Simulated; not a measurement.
# Cs2ICl4, a composed functional: a self-consistent calculation at fixed positions

Program: an electronic-structure code (development build), plane waves with its own PAW datasets. The cell is a known structure type with other elements put in, at an estimated volume. It was generated, and needn't be a real material.

## Input

Lengths are in Å, energies in eV and positions fractional. Keys for the starting density, mixing and convergence are left out.

```yaml
crystal:
  lattice:
    - [0.0, 5.428623, 0.0]
    - [5.428623, 0.0, 0.0]
    - [2.714312, 2.714312, -8.710567]
  atoms:
    - { symbol: Cs, position: [0.357, 0.357, 0.286] }
    - { symbol: Cs, position: [0.643, 0.643, 0.714] }
    - { symbol: I, position: [0.0, 0.0, 0.0] }
    - { symbol: Cl, position: [0.149, 0.149, 0.702] }
    - { symbol: Cl, position: [0.851, 0.851, 0.298] }
    - { symbol: Cl, position: [0.5, 0.0, 0.0] }
    - { symbol: Cl, position: [0.0, 0.5, 0.0] }
kpoints:
  mp_grid: { grid: [2, 2, 1], shift: [0, 0, 0] }
magnetization:
  spin_polarized: false
scf:
  occupations: { method: fermi_dirac }
hamiltonian:
  pseudopotentials: { kind: paw }
  xc: { preset: r2scan0, exx: 0.202 }
basis:
  ecutwfc: 500
```

## Result

The hybrid ran on the mesh above. Its free energy and density were then corrected to a 4×4×2 mesh, by adding the change that an r2SCAN run showed between the two meshes.

- Free energy: -23241.3452 eV per cell, -3320.1922 eV per atom (its zero depends on the PAW datasets)
- Valence electrons: 63
- k-points at the start of the run: 3
- Spin: not polarised

Electrons near each atom are the smooth valence density's integral over a sphere (radii in Å: Cs 1.40, I 1.40, Cl 1.28). The spheres may overlap, only waves up to 11 Å⁻¹ are summed, and the values aren't ionic charges.

| Atom | Electrons |
|---|---|
| Cs 1 | 6.67 |
| Cs 2 | 6.67 |
| I 3 | 14.99 |
| Cl 4 | 6.23 |
| Cl 5 | 6.23 |
| Cl 6 | 6.20 |
| Cl 7 | 6.20 |

Long-wave Fourier components of the smooth valence density, as its integral over the cell times exp(-iG·r), in electrons:

| h k l | d, Å | Re | Im |
|---|---|---|---|
| 0 0 1 | 8.711 | 21.4 | 0.00 |
| 0 1 0 | 5.183 | 13.2 | 0.00 |
| 0 1 1 | 5.183 | 13.2 | 0.00 |
| 1 0 0 | 5.183 | 13.2 | 0.00 |
| 1 0 1 | 5.183 | 13.2 | 0.00 |
| 0 0 2 | 4.355 | 5.25 | 0.00 |
| 0 1 2 | 3.966 | 11.3 | 0.00 |
| 0 1 -1 | 3.966 | 11.3 | 0.00 |
| 1 0 2 | 3.966 | 11.3 | 0.00 |
| 1 0 -1 | 3.966 | 11.3 | 0.00 |
| 1 -1 0 | 3.839 | 20.9 | 0.00 |
| 1 1 1 | 3.839 | 20.9 | 0.00 |
| 1 1 2 | 3.513 | -1.66 | 0.00 |
| 1 -1 1 | 3.513 | -1.66 | 0.00 |

This state isn't known to be the ground state.
